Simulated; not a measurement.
# TeRb2Cl6, r2SCAN: a self-consistent calculation at fixed positions

Program: an electronic-structure code (development build), plane waves with its own PAW datasets. The cell is a known structure type with other elements put in, at an estimated volume. It was generated, and needn't be a real material.

## Input

Lengths are in Å, energies in eV and positions fractional. Keys for the starting density, mixing and convergence are left out.

```yaml
crystal:
  lattice:
    - [0.0, 7.256958, 0.0]
    - [7.256958, 0.0, 0.0]
    - [3.628479, 3.628479, -5.131489]
  atoms:
    - { symbol: Te, position: [0.0, 0.0, 0.0] }
    - { symbol: Rb, position: [0.25, 0.75, 0.5] }
    - { symbol: Rb, position: [0.75, 0.25, 0.5] }
    - { symbol: Cl, position: [0.25, 0.25, 0.5] }
    - { symbol: Cl, position: [0.75, 0.75, 0.5] }
    - { symbol: Cl, position: [0.251, 0.251, 0.0] }
    - { symbol: Cl, position: [0.251, 0.749, 0.0] }
    - { symbol: Cl, position: [0.749, 0.749, 0.0] }
    - { symbol: Cl, position: [0.749, 0.251, 0.0] }
kpoints:
  mp_grid: { grid: [3, 3, 4], shift: [0.5, 0.5, 0.0] }
magnetization:
  spin_polarized: false
scf:
  occupations: { method: gaussian, width: 0.0538 }
  lower_state_search: "off"
hamiltonian:
  pseudopotentials: { kind: paw }
  xc: r2scan
basis:
  ecutwfc: 500
```

## Result

- Free energy: -20065.2649 eV per cell, -2229.4739 eV per atom (its zero depends on the PAW datasets)
- Energy extrapolated to zero smearing: -20065.2649 eV per cell
- Valence electrons: 76
- k-points at the start of the run: 14
- Spin: not polarised

Electrons near each atom are the smooth valence density's integral over a sphere (radii in Å: Te 1.40, Rb 1.40, Cl 1.28). The spheres may overlap, only waves up to 11 Å⁻¹ are summed, and the values aren't ionic charges.

| Atom | Electrons |
|---|---|
| Te 1 | 13.77 |
| Rb 2 | 7.43 |
| Rb 3 | 7.43 |
| Cl 4 | 6.19 |
| Cl 5 | 6.19 |
| Cl 6 | 6.19 |
| Cl 7 | 6.19 |
| Cl 8 | 6.19 |
| Cl 9 | 6.19 |

Long-wave Fourier components of the smooth valence density, as the integral over the cell of the density times exp(-iG·r), in electrons:

| h k l | d, Å | Re | Im |
|---|---|---|---|
| 0 1 0 | 5.925 | 13.2 | 0.00 |
| 0 1 1 | 5.925 | 13.2 | 0.00 |
| 1 0 0 | 5.925 | 13.2 | 0.00 |
| 1 0 1 | 5.925 | 13.2 | 0.00 |
| 0 0 1 | 5.131 | 10.7 | 0.00 |
| 1 1 1 | 5.131 | 10.7 | 0.00 |
| 1 -1 0 | 5.131 | 10.7 | 0.00 |
| 1 1 0 | 3.628 | 11.9 | 0.00 |
| 1 1 2 | 3.628 | 11.9 | 0.00 |
| 1 -1 1 | 3.628 | 11.9 | 0.00 |
| 1 -1 -1 | 3.628 | 11.9 | 0.00 |
| 0 2 1 | 3.628 | 11.9 | 0.00 |
| 2 0 1 | 3.628 | 11.9 | 0.00 |
| 0 1 2 | 3.094 | 9.32 | 0.00 |

This state isn't known to be the ground state.
